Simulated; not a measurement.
# PbO3ZrLa6Ag2, a composed functional: a self-consistent calculation at fixed positions

Program: an electronic-structure code (development build), plane waves with its own PAW datasets. The cell is a stack of two films. It was generated, and needn't be a real material.

## Input

Lengths are in Å, energies in eV and positions fractional. Keys for the starting density, mixing and convergence are left out.

```yaml
crystal:
  lattice:
    - [5.606578, 0.001288, 0.04096]
    - [-0.002894, -4.617705, -0.022346]
    - [0.103002, 0.066556, 13.868611]
  atoms:
    - { symbol: Pb, position: [0.073126, 0.648979, 0.051472] }
    - { symbol: O, position: [0.827813, 0.136518, 0.166047] }
    - { symbol: O, position: [0.597095, 0.620521, 0.051094] }
    - { symbol: O, position: [0.344865, 0.133089, 0.152726] }
    - { symbol: Zr, position: [0.593835, 0.150365, 0.064336] }
    - { symbol: La, position: [0.563961, 0.847566, 0.517131] }
    - { symbol: La, position: [0.595947, 0.816171, 0.877327] }
    - { symbol: La, position: [0.098412, 0.820911, 0.327452] }
    - { symbol: La, position: [0.107579, 0.84553, 0.686073] }
    - { symbol: La, position: [0.092938, 0.358073, 0.503447] }
    - { symbol: La, position: [0.095882, 0.270361, 0.872324] }
    - { symbol: Ag, position: [0.599989, 0.29814, 0.316037] }
    - { symbol: Ag, position: [0.54868, 0.331402, 0.692053] }
kpoints:
  mp_grid: { grid: [3, 4, 2], shift: [0.0, 0.0, 0.5] }
magnetization:
  spin_polarized: false
scf:
  occupations: { method: fermi_dirac }
  lower_state_search: "off"
hamiltonian:
  pseudopotentials: { kind: paw }
  xc: { exchange: pbe, correlation: vwn5 }
basis:
  ecutwfc: 420
```

## Result

- Free energy: -71143.2920 eV per cell, -5472.5609 eV per atom (its zero depends on the PAW datasets)
- Energy extrapolated to zero smearing: -71143.0219 eV per cell
- Valence electrons: 148
- k-points at the start of the run: 12
- Spin: not polarised

Electrons near each atom are the smooth valence density's integral over a sphere (radii in Å: Pb 1.40, O 0.95, Zr 1.40, La 1.40, Ag 1.40). The spheres may overlap, only waves up to 11 Å⁻¹ are summed, and the values aren't ionic charges.

| Atom | Electrons |
|---|---|
| Pb 1 | 11.94 |
| O 2 | 5.61 |
| O 3 | 5.62 |
| O 4 | 5.67 |
| Zr 5 | 10.65 |
| La 6 | 8.29 |
| La 7 | 8.33 |
| La 8 | 8.17 |
| La 9 | 8.36 |
| La 10 | 8.40 |
| La 11 | 8.38 |
| Ag 12 | 17.92 |
| Ag 13 | 18.05 |

Long-wave Fourier components of the smooth valence density, as its integral over the cell times exp(-iG·r), in electrons:

| h k l | d, Å | Re | Im |
|---|---|---|---|
| 0 0 1 | 13.867 | 6.34 | -3.88 |
| 0 0 2 | 6.934 | -1.94 | -11.1 |
| 1 0 0 | 5.606 | -20.3 | 7.74 |
| 1 0 1 | 5.224 | 10.5 | 1.17 |
| 1 0 -1 | 5.171 | -2.67 | 3.73 |
| 0 0 3 | 4.622 | 20.2 | -14.3 |
| 0 1 0 | 4.617 | -1.99 | -20.5 |
| 0 1 -1 | 4.394 | 8.85 | 11.3 |
| 1 0 2 | 4.391 | 10.5 | 0.66 |
| 0 1 1 | 4.368 | -3.94 | 1.17 |
| 1 0 -2 | 4.328 | 11.9 | -9.54 |
| 0 1 -2 | 3.860 | -0.22 | 22.9 |
| 0 1 2 | 3.826 | -5.23 | 19.8 |
| 1 0 3 | 3.592 | -15.1 | 10.4 |

This state isn't known to be the ground state.
